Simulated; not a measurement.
# F5BaPb, a composed functional: a self-consistent calculation at fixed positions

Program: an electronic-structure code (development build), plane waves with its own PAW datasets. The cell is a crystal's, with a point defect. It was generated, and needn't be a real material.

## Input

Lengths are in Å, energies in eV and positions fractional. Keys for the starting density, mixing and convergence are left out.

```yaml
crystal:
  lattice:
    - [4.985171, 0.003094, -0.002218]
    - [-0.589783, 4.916225, 0.007704]
    - [-0.595451, -0.656617, 4.911248]
  atoms:
    - { symbol: F, position: [0.278979, 0.272047, 0.872883] }
    - { symbol: F, position: [0.871643, 0.279265, 0.290496] }
    - { symbol: F, position: [0.258069, 0.869395, 0.270334] }
    - { symbol: F, position: [0.727252, 0.143092, 0.73492] }
    - { symbol: F, position: [0.129425, 0.717946, 0.730291] }
    - { symbol: Ba, position: [0.49426, 0.484057, 0.499288] }
    - { symbol: Pb, position: [0.005918, 0.998568, 0.995691] }
kpoints:
  mp_grid: { grid: [4, 4, 4], shift: [0.0, 0.0, 0.5] }
magnetization:
  spin_polarized: false
scf:
  occupations: { method: fermi_dirac }
  lower_state_search: "off"
hamiltonian:
  pseudopotentials: { kind: paw }
  xc: { exchange: r2scan, correlation: pbe }
basis:
  ecutwfc: 500
```

## Result

- Free energy: -21936.1586 eV per cell, -3133.7369 eV per atom (its zero depends on the PAW datasets)
- Energy extrapolated to zero smearing: -21936.0998 eV per cell
- Valence electrons: 59
- k-points at the start of the run: 32
- Spin: not polarised

Electrons near each atom are the smooth valence density's integral over a sphere (radii in Å: F 0.96, Ba 1.40, Pb 1.40). The spheres may overlap, only waves up to 11 Å⁻¹ are summed, and the values aren't ionic charges.

| Atom | Electrons |
|---|---|
| F 1 | 6.80 |
| F 2 | 6.75 |
| F 3 | 6.80 |
| F 4 | 6.78 |
| F 5 | 6.79 |
| Ba 6 | 7.35 |
| Pb 7 | 12.46 |

Long-wave Fourier components of the smooth valence density, as its integral over the cell times exp(-iG·r), in electrons:

| h k l | d, Å | Re | Im |
|---|---|---|---|
| 0 0 1 | 4.912 | 4.85 | 5.13 |
| 1 0 0 | 4.904 | 10.8 | -7.06 |
| 0 1 0 | 4.874 | 9.35 | -7.34 |
| 1 0 -1 | 3.732 | 10.5 | -3.60 |
| 1 -1 0 | 3.715 | -0.58 | -1.67 |
| 0 1 -1 | 3.711 | 10.8 | -2.14 |
| 1 0 1 | 3.257 | 10.8 | -5.37 |
| 0 1 1 | 3.253 | 12.7 | -3.64 |
| 1 1 0 | 3.246 | 21.1 | 2.36 |
| 1 -1 -1 | 2.967 | 10.8 | -3.87 |
| 1 1 -1 | 2.960 | 16.2 | 5.02 |
| 1 -1 1 | 2.959 | 10.3 | 2.86 |
| 1 1 1 | 2.512 | -17.4 | -1.92 |
| 0 0 2 | 2.456 | -10.4 | 6.68 |

This state isn't known to be the ground state.
